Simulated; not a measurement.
# Sn2Li2Mg2Pd2, r2SCAN: a self-consistent calculation at fixed positions

Program: an electronic-structure code (development build), plane waves with its own PAW datasets. The cell is strained, with displaced atoms. It was generated, and needn't be a real material.

## Input

Lengths are in Å, energies in eV and positions fractional. Keys for the starting density, mixing and convergence are left out.

```yaml
crystal:
  lattice:
    - [-3.106171, 6.232802, 3.114737]
    - [3.090197, -0.00806, 3.114882]
    - [3.090056, 3.112304, -0.00792]
  atoms:
    - { symbol: Sn, position: [0.991595, 0.955075, 0.039636] }
    - { symbol: Sn, position: [0.490984, 0.514223, 0.004716] }
    - { symbol: Li, position: [0.402849, 0.144456, 0.70132] }
    - { symbol: Li, position: [0.886345, 0.606152, 0.824607] }
    - { symbol: Mg, position: [0.232239, 0.721663, 0.522871] }
    - { symbol: Mg, position: [0.766069, 0.179115, 0.534221] }
    - { symbol: Pd, position: [0.13423, 0.384906, 0.194385] }
    - { symbol: Pd, position: [0.586248, 0.846594, 0.250884] }
kpoints:
  mp_grid: { grid: [3, 5, 5], shift: [0.0, 0.5, 0.5] }
magnetization:
  spin_polarized: false
scf:
  occupations: { method: fermi_dirac, width: 0.051 }
  lower_state_search: "off"
hamiltonian:
  pseudopotentials: { kind: paw }
  xc: r2scan
basis:
  ecutwfc: 500
```

## Result

- Free energy: -30314.8500 eV per cell, -3789.3562 eV per atom (its zero depends on the PAW datasets)
- Energy extrapolated to zero smearing: -30314.8414 eV per cell
- Valence electrons: 90
- k-points at the start of the run: 38
- Spin: not polarised

Electrons near each atom are the smooth valence density's integral over a sphere (radii in Å: Sn 1.40, Li 1.40, Mg 1.40, Pd 1.40). The spheres may overlap, only waves up to 11 Å⁻¹ are summed, and the values aren't ionic charges.

| Atom | Electrons |
|---|---|
| Sn 1 | 12.54 |
| Sn 2 | 12.63 |
| Li 3 | 3.13 |
| Li 4 | 3.20 |
| Mg 5 | 9.33 |
| Mg 6 | 9.15 |
| Pd 7 | 17.69 |
| Pd 8 | 17.63 |

Long-wave Fourier components of the smooth valence density, as the integral over the cell of the density times exp(-iG·r), in electrons:

| h k l | d, Å | Re | Im |
|---|---|---|---|
| 1 0 0 | 7.188 | -1.41 | -3.68 |
| 0 1 0 | 3.759 | -1.16 | 6.04 |
| 1 0 1 | 3.757 | -0.51 | -1.33 |
| 0 1 1 | 3.731 | -2.98 | 0.80 |
| 1 -1 0 | 3.594 | 2.85 | 26.1 |
| 2 0 0 | 3.594 | 9.47 | -19.0 |
| 0 0 1 | 3.594 | 8.29 | -21.7 |
| 1 1 1 | 3.582 | -5.70 | 19.2 |
| 1 1 0 | 3.119 | 3.45 | 4.04 |
| 2 0 1 | 3.116 | 4.73 | -10.1 |
| 1 -1 -1 | 3.094 | 3.82 | 3.22 |
| 1 0 -1 | 2.854 | 4.60 | -2.97 |
| 2 1 1 | 2.854 | 2.90 | -1.25 |
| 2 -1 0 | 2.854 | -1.31 | -3.98 |

This state isn't known to be the ground state.
